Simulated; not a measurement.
# CuF3K, r2SCAN +U: a self-consistent calculation at fixed positions

Program: an electronic-structure code (development build), plane waves with its own PAW datasets. The cell is a known structure type with other elements put in, at an estimated volume. It was generated, and needn't be a real material.

## Input

Lengths are in Å, energies in eV and positions fractional. Keys for the starting density, mixing and convergence are left out.

```yaml
crystal:
  lattice:
    - [4.18223053, 0.0, 0.0]
    - [0.0, 4.18223053, 0.0]
    - [0.0, 0.0, 4.18223053]
  symmetry: { detect: false, time_reversal: true }
  atoms:
    - { symbol: Cu, position: [0.0, 0.0, 0.0], spin: 1.0 }
    - { symbol: F, position: [0.5, 0.0, 0.0] }
    - { symbol: F, position: [0.0, 0.5, 0.0] }
    - { symbol: F, position: [0.0, 0.0, 0.5] }
    - { symbol: K, position: [0.5, 0.5, 0.5] }
kpoints:
  mp_grid: { grid: [4, 4, 4], shift: [0.0, 0.0, 0.0] }
magnetization:
  spin_polarized: true
scf:
  occupations: { method: fermi_dirac, width: 0.023 }
  lower_state_search: "off"
hamiltonian:
  pseudopotentials: { kind: paw }
  xc: r2scan
  hubbard:
    projectors: all-electron-ortho-atomic
    sites: [{ l: d, u_eff: 5.16, site: 0 }]
basis:
  ecutwfc: 500
```

## Result

- Free energy: -10605.1582 eV per cell, -2121.0316 eV per atom (its zero depends on the PAW datasets)
- Energy extrapolated to zero smearing: -10605.1582 eV per cell
- Valence electrons: 49
- k-points at the start of the run: 36
- Spin: collinear
- Total spin moment of the cell: about 1.0 μB

Electrons near each atom are the smooth valence density's integral over a sphere (radii in Å: Cu 1.40, F 0.96, K 1.40). The spheres may overlap, only waves up to 11 Å⁻¹ are summed, and the values aren't ionic charges. The spin moments are the program's own, from other spheres that don't overlap.

| Atom | Electrons | Spin moment, μB |
|---|---|---|
| Cu 1 | 18.20 | 0.89 |
| F 2 | 6.73 | 0.02 |
| F 3 | 6.73 | 0.02 |
| F 4 | 6.72 | 0.06 |
| K 5 | 7.74 | 0.00 |

Eigenvalues of the Hubbard occupation matrices (spin up; spin down):

- Cu 1 3d: 0.99 0.99 0.99 0.99 1.00; 0.12 0.99 1.00 1.00 1.00

Long-wave Fourier components of the smooth valence density, as the integral over the cell of the density times exp(-iG·r), in electrons:

| h k l | d, Å | Re | Im |
|---|---|---|---|
| 0 0 1 | 4.182 | 16.0 | 0.00 |
| 0 1 0 | 4.182 | 15.9 | 0.00 |
| 1 0 0 | 4.182 | 15.9 | 0.00 |
| 0 1 1 | 2.957 | 13.7 | 0.00 |
| 0 1 -1 | 2.957 | 13.7 | 0.00 |
| 1 0 1 | 2.957 | 13.7 | 0.00 |
| 1 0 -1 | 2.957 | 13.7 | 0.00 |
| 1 1 0 | 2.957 | 13.6 | 0.00 |
| 1 -1 0 | 2.957 | 13.6 | 0.00 |
| 1 1 1 | 2.415 | -5.46 | 0.00 |
| 1 1 -1 | 2.415 | -5.46 | 0.00 |
| 1 -1 1 | 2.415 | -5.46 | 0.00 |
| 1 -1 -1 | 2.415 | -5.46 | 0.00 |
| 0 0 2 | 2.091 | 27.6 | 0.00 |

This state isn't known to be the ground state.
